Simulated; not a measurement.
# Cu2C2O6, LDA: a self-consistent calculation at fixed positions

Program: an electronic-structure code (development build), plane waves with its own PAW datasets. The cell is a known structure type with other elements put in, then strained and with its atoms displaced. It was generated, and needn't be a real material.

## Input

Lengths are in Å, energies in eV and positions fractional. Keys for the starting density, mixing and convergence are left out.

```yaml
crystal:
  lattice:
    - [2.331046, 4.018092, -0.05466]
    - [-2.458211, 4.091511, -0.039846]
    - [-2.431636, 1.330063, 5.165969]
  atoms:
    - { symbol: Cu, position: [0.01268, 0.004184, 0.992409], spin: 1.0 }
    - { symbol: Cu, position: [0.502057, 0.998372, 0.502859], spin: 1.0 }
    - { symbol: C, position: [0.242868, 0.493719, 0.751717], spin: 0.0 }
    - { symbol: C, position: [0.756874, 0.501233, 0.241981], spin: 0.0 }
    - { symbol: O, position: [0.525071, 0.241635, 0.737282], spin: 0.0 }
    - { symbol: O, position: [0.243479, 0.785427, 0.726225], spin: 0.0 }
    - { symbol: O, position: [0.960341, 0.509003, 0.74507], spin: 0.0 }
    - { symbol: O, position: [0.480372, 0.771239, 0.258853], spin: 0.0 }
    - { symbol: O, position: [0.774143, 0.202684, 0.262215], spin: 0.0 }
    - { symbol: O, position: [0.034685, 0.499214, 0.254062], spin: 0.0 }
kpoints:
  mp_grid: { grid: [5, 5, 4], shift: [0.5, 0.5, 0.0] }
magnetization:
  spin_polarized: true
scf:
  occupations: { method: fermi_dirac, width: 0.0586 }
hamiltonian:
  pseudopotentials: { kind: paw }
  xc: lda
basis:
  ecutwfc: 420
```

## Result

- Free energy: -16922.9035 eV per cell, -1692.2903 eV per atom (its zero depends on the PAW datasets)
- Energy extrapolated to zero smearing: -16922.8731 eV per cell
- Valence electrons: 82
- k-points at the start of the run: 51
- Spin: collinear
- Total spin moment of the cell: about 1.7 μB

Electrons near each atom are the smooth valence density's integral over a sphere (radii in Å: Cu 1.40, C 1.06, O 0.95). The spheres may overlap, only waves up to 11 Å⁻¹ are summed, and the values aren't ionic charges. The spin moments are the program's own, from other spheres that don't overlap.

| Atom | Electrons | Spin moment, μB |
|---|---|---|
| Cu 1 | 18.33 | 0.51 |
| Cu 2 | 18.46 | 0.55 |
| C 3 | 5.66 | 0.00 |
| C 4 | 5.48 | 0.00 |
| O 5 | 5.84 | 0.08 |
| O 6 | 5.81 | 0.09 |
| O 7 | 5.91 | 0.07 |
| O 8 | 5.79 | 0.09 |
| O 9 | 5.79 | 0.08 |
| O 10 | 5.88 | 0.07 |

Long-wave Fourier components of the smooth valence density, as its integral over the cell times exp(-iG·r), in electrons:

| h k l | d, Å | Re | Im |
|---|---|---|---|
| 0 0 1 | 5.173 | -2.11 | 1.05 |
| 0 1 1 | 4.029 | -0.05 | -0.56 |
| 1 1 0 | 3.943 | 0.16 | -1.75 |
| 1 0 0 | 3.918 | 0.96 | -0.80 |
| 0 1 0 | 3.689 | 20.0 | -0.01 |
| 1 0 -1 | 3.628 | 20.5 | -0.93 |
| 1 1 1 | 3.559 | 19.2 | -0.94 |
| 1 1 -1 | 2.835 | 36.2 | -2.40 |
| 0 1 2 | 2.835 | 38.0 | 0.64 |
| 1 0 1 | 2.784 | 36.9 | -1.00 |
| 0 0 2 | 2.587 | 0.05 | -0.13 |
| 0 1 -1 | 2.499 | -0.23 | -0.95 |
| 1 0 -2 | 2.488 | 0.27 | -3.09 |
| 1 1 2 | 2.437 | 0.54 | -0.11 |

This state isn't known to be the ground state.
